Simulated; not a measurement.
# B2Re6, a composed functional: a self-consistent calculation at fixed positions

Program: an electronic-structure code (development build), plane waves with its own PAW datasets. The cell is strained, with displaced atoms. It was generated, and needn't be a real material.

## Input

Lengths are in Å, energies in eV and positions fractional. Keys for the starting density, mixing and convergence are left out.

```yaml
crystal:
  lattice:
    - [2.855842, -0.013359, 0.012081]
    - [1.449446, -4.59275, -0.01026]
    - [-0.030341, -0.025407, -7.196022]
  atoms:
    - { symbol: B, position: [0.692075, 0.552949, 0.766824] }
    - { symbol: B, position: [0.2627, 0.461383, 0.234618] }
    - { symbol: Re, position: [0.44301, 0.144353, 0.735372] }
    - { symbol: Re, position: [0.547488, 0.87681, 0.239916] }
    - { symbol: Re, position: [0.085012, 0.719718, 0.924741] }
    - { symbol: Re, position: [0.878484, 0.258871, 0.450405] }
    - { symbol: Re, position: [0.900594, 0.226792, 0.071353] }
    - { symbol: Re, position: [0.223625, 0.693181, 0.517438] }
kpoints:
  mp_grid: { grid: [7, 4, 3], shift: [0.5, 0.0, 0.0] }
magnetization:
  spin_polarized: false
scf:
  occupations: { method: fermi_dirac }
  lower_state_search: "off"
hamiltonian:
  pseudopotentials: { kind: paw }
  xc: { exchange: { b88: 0.38, slater: 0.62 }, correlation: lyp }
basis:
  ecutwfc: 420
```

## Result

- Free energy: -64219.6846 eV per cell, -8027.4606 eV per atom (its zero depends on the PAW datasets)
- Energy extrapolated to zero smearing: -64219.6170 eV per cell
- Valence electrons: 96
- k-points at the start of the run: 43
- Spin: not polarised

Electrons near each atom are the smooth valence density's integral over a sphere (radii in Å: B 1.15, Re 1.40). The spheres may overlap, only waves up to 11 Å⁻¹ are summed, and the values aren't ionic charges.

| Atom | Electrons |
|---|---|
| B 1 | 3.61 |
| B 2 | 3.38 |
| Re 3 | 14.06 |
| Re 4 | 14.38 |
| Re 5 | 14.42 |
| Re 6 | 14.48 |
| Re 7 | 14.46 |
| Re 8 | 14.38 |

Long-wave Fourier components of the smooth valence density, as its integral over the cell times exp(-iG·r), in electrons:

| h k l | d, Å | Re | Im |
|---|---|---|---|
| 0 0 1 | 7.196 | -1.90 | -2.37 |
| 0 1 0 | 4.586 | 6.01 | -1.62 |
| 0 1 1 | 3.880 | 4.19 | -1.53 |
| 0 1 -1 | 3.855 | 2.35 | 4.00 |
| 0 0 2 | 3.598 | 6.63 | 0.92 |
| 0 1 2 | 2.841 | -17.7 | -2.37 |
| 0 1 -2 | 2.821 | -4.05 | 4.35 |
| 1 1 0 | 2.734 | 5.84 | 0.14 |
| 1 0 0 | 2.719 | 4.40 | -2.09 |
| 1 1 -1 | 2.561 | 7.94 | 3.59 |
| 1 0 -1 | 2.552 | -3.15 | 4.30 |
| 1 1 1 | 2.551 | -15.2 | 1.07 |
| 1 0 1 | 2.535 | 12.2 | 1.79 |
| 0 0 3 | 2.399 | -7.49 | -2.83 |

This state isn't known to be the ground state.
